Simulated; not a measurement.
# CsPtS2, r2SCAN: a self-consistent calculation at fixed positions

Program: an electronic-structure code (development build), plane waves with its own PAW datasets. The cell is a known structure type with other elements put in, at an estimated volume. It was generated, and needn't be a real material.

## Input

Lengths are in Å, energies in eV and positions fractional. Keys for the starting density, mixing and convergence are left out.

```yaml
crystal:
  lattice:
    - [1.971507, 3.414746, 0.0]
    - [-1.971507, 3.414746, 0.0]
    - [-1.971507, 1.138246, 7.674495]
  atoms:
    - { symbol: Cs, position: [0.0, 0.0, 0.0] }
    - { symbol: Pt, position: [0.5, 0.0, 0.5] }
    - { symbol: S, position: [0.2336, 0.5328, 0.7008] }
    - { symbol: S, position: [0.7664, 0.4672, 0.2992] }
kpoints:
  mp_grid: { grid: [5, 6, 3], shift: [0.5, 0.0, 0.5] }
magnetization:
  spin_polarized: false
scf:
  occupations: { method: fermi_dirac }
  lower_state_search: "off"
hamiltonian:
  pseudopotentials: { kind: paw }
  xc: r2scan
basis:
  ecutwfc: 500
```

## Result

- Free energy: -20035.1505 eV per cell, -5008.7876 eV per atom (its zero depends on the PAW datasets)
- Energy extrapolated to zero smearing: -20035.0635 eV per cell
- Valence electrons: 39
- k-points at the start of the run: 46
- Spin: not polarised

Electrons near each atom are the smooth valence density's integral over a sphere (radii in Å: Cs 1.40, Pt 1.40, S 1.32). The spheres may overlap, only waves up to 11 Å⁻¹ are summed, and the values aren't ionic charges.

| Atom | Electrons |
|---|---|
| Cs 1 | 6.73 |
| Pt 2 | 16.51 |
| S 3 | 5.14 |
| S 4 | 5.14 |

Long-wave Fourier components of the smooth valence density, as its integral over the cell times exp(-iG·r), in electrons:

| h k l | d, Å | Re | Im |
|---|---|---|---|
| 0 0 1 | 7.675 | -12.4 | 0.00 |
| 0 0 2 | 3.837 | 11.4 | 0.00 |
| 0 1 1 | 3.378 | -7.58 | 0.00 |
| 1 0 0 | 3.378 | -7.58 | 0.00 |
| 1 1 0 | 3.378 | -7.58 | 0.00 |
| 0 1 0 | 3.274 | 9.29 | 0.00 |
| 1 0 -1 | 3.274 | 9.28 | 0.00 |
| 1 1 1 | 3.274 | 9.28 | 0.00 |
| 0 1 2 | 2.937 | 18.0 | 0.00 |
| 1 0 1 | 2.937 | 18.0 | 0.00 |
| 1 1 -1 | 2.937 | 18.0 | 0.00 |
| 0 1 -1 | 2.743 | -5.41 | 0.00 |
| 1 0 -2 | 2.743 | -5.41 | 0.00 |
| 1 1 2 | 2.743 | -5.41 | 0.00 |

This state isn't known to be the ground state.
